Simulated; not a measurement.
# La2H4, r2SCAN with spin-orbit coupling: a self-consistent calculation at fixed positions

Program: an electronic-structure code (development build), plane waves with its own PAW datasets. The cell is strained, with displaced atoms. It was generated, and needn't be a real material.

## Input

Lengths are in Å, energies in eV and positions fractional. Keys for the starting density, mixing and convergence are left out.

```yaml
crystal:
  lattice:
    - [-2.857957, 0.011694, 2.901063]
    - [2.897094, 0.046592, 2.940201]
    - [0.034899, 5.611041, 0.058286]
  atoms:
    - { symbol: La, position: [0.975965, 0.009749, 0.998119] }
    - { symbol: La, position: [0.4706, 0.509702, 0.497314] }
    - { symbol: H, position: [0.005225, 0.516313, 0.274321] }
    - { symbol: H, position: [0.501973, 0.006264, 0.764581] }
    - { symbol: H, position: [0.005264, 0.504498, 0.715066] }
    - { symbol: H, position: [0.513758, 0.019627, 0.260157] }
kpoints:
  mp_grid: { grid: [5, 4, 3], shift: [0.5, 0.5, 0.5] }
magnetization:
  noncollinear: true
  spin_orbit: true
scf:
  occupations: { method: fermi_dirac }
hamiltonian:
  pseudopotentials: { kind: paw_fr }
  xc: r2scan
basis:
  ecutwfc: 500
```

## Result

- Free energy: -12569.3356 eV per cell, -2094.8893 eV per atom (its zero depends on the PAW datasets)
- Energy extrapolated to zero smearing: -12569.3113 eV per cell
- Valence electrons: 26
- k-points at the start of the run: 30
- Spin: spinor wavefunctions, with every site's spin moment under 0.01 μB

Electrons near each atom are the smooth valence density's integral over a sphere (radii in Å: La 1.40, H 0.66). The spheres may overlap, only waves up to 11 Å⁻¹ are summed, and the values aren't ionic charges.

| Atom | Electrons |
|---|---|
| La 1 | 8.11 |
| La 2 | 8.15 |
| H 3 | 0.68 |
| H 4 | 0.67 |
| H 5 | 0.68 |
| H 6 | 0.67 |

Long-wave Fourier components of the smooth valence density, as its integral over the cell times exp(-iG·r), in electrons:

| h k l | d, Å | Re | Im |
|---|---|---|---|
| 0 0 1 | 5.610 | -0.34 | -0.05 |
| 0 1 0 | 4.126 | -0.04 | -0.03 |
| 1 0 0 | 4.072 | 0.00 | -0.17 |
| 0 1 1 | 3.361 | 9.72 | -0.45 |
| 1 0 1 | 3.304 | 8.71 | 1.63 |
| 0 1 -1 | 3.288 | 9.41 | -0.71 |
| 1 0 -1 | 3.287 | 8.56 | 1.39 |
| 1 1 0 | 2.920 | 4.56 | 1.19 |
| 1 -1 0 | 2.877 | 4.23 | 1.61 |
| 0 0 2 | 2.805 | 4.29 | 0.35 |
| 1 1 1 | 2.612 | 0.41 | -0.15 |
| 1 -1 -1 | 2.573 | 0.31 | -0.08 |
| 1 1 -1 | 2.569 | 0.07 | -0.10 |
| 1 -1 1 | 2.548 | 0.19 | -0.09 |

This state isn't known to be the ground state.
